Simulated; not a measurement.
# W2Br2Ge2, HSE06: a self-consistent calculation at fixed positions

Program: an electronic-structure code (development build), plane waves with its own PAW datasets. The cell is a known structure type with other elements put in, at an estimated volume. It was generated, and needn't be a real material.

## Input

Lengths are in Å, energies in eV and positions fractional. Keys for the starting density, mixing and convergence are left out.

```yaml
crystal:
  lattice:
    - [3.87100638, 0.0, 0.0]
    - [0.0, 3.87100638, 0.0]
    - [0.0, 0.0, 8.56083809]
  atoms:
    - { symbol: W, position: [0.0, 0.5, 0.276], spin: 1.0 }
    - { symbol: W, position: [0.5, 0.0, 0.724], spin: 1.0 }
    - { symbol: Br, position: [0.0, 0.5, 0.622] }
    - { symbol: Br, position: [0.5, 0.0, 0.378] }
    - { symbol: Ge, position: [0.0, 0.0, 0.0] }
    - { symbol: Ge, position: [0.5, 0.5, 0.0] }
kpoints:
  mp_grid: { grid: [5, 5, 2], shift: [0, 0, 0] }
magnetization:
  spin_polarized: true
scf:
  occupations: { method: gaussian, width: 0.0127 }
hamiltonian:
  pseudopotentials: { kind: paw }
  xc: hse06
total_charge: 2
basis:
  ecutwfc: 420
```

## Result

- Free energy: -34949.1461 eV per cell, -5824.8577 eV per atom (its zero depends on the PAW datasets)
- Energy extrapolated to zero smearing: -34949.1460 eV per cell
- Valence electrons: 68
- k-points at the start of the run: 12
- Spin: collinear
- Total spin moment of the cell: about 4.6 μB

Electrons near each atom are the smooth valence density's integral over a sphere (radii in Å: W 1.40, Br 1.40, Ge 1.40). The spheres may overlap, only waves up to 11 Å⁻¹ are summed, and the values aren't ionic charges. The spin moments are the program's own, from other spheres that don't overlap.

| Atom | Electrons | Spin moment, μB |
|---|---|---|
| W 1 | 11.70 | 2.10 |
| W 2 | 11.70 | 2.10 |
| Br 3 | 5.99 | -0.07 |
| Br 4 | 5.99 | -0.07 |
| Ge 5 | 12.61 | -0.15 |
| Ge 6 | 12.61 | -0.15 |

Long-wave Fourier components of the smooth valence density, as its integral over the cell times exp(-iG·r), in electrons:

| h k l | d, Å | Re | Im |
|---|---|---|---|
| 0 0 1 | 8.561 | 13.4 | 0.00 |
| 0 0 2 | 4.280 | 4.44 | 0.00 |
| 0 1 1 | 3.527 | 0.00 | 11.7 |
| 0 1 -1 | 3.527 | 0.00 | -11.7 |
| 1 0 1 | 3.527 | 0.00 | -11.7 |
| 1 0 -1 | 3.527 | 0.00 | 11.7 |
| 0 1 2 | 2.871 | 0.00 | 0.78 |
| 0 1 -2 | 2.871 | 0.00 | -0.78 |
| 1 0 2 | 2.871 | 0.00 | -0.78 |
| 1 0 -2 | 2.871 | 0.00 | 0.78 |
| 0 0 3 | 2.854 | 28.0 | 0.00 |
| 1 1 0 | 2.737 | 0.72 | 0.00 |
| 1 -1 0 | 2.737 | 0.72 | 0.00 |
| 1 1 1 | 2.607 | 22.5 | 0.00 |

This state isn't known to be the ground state.
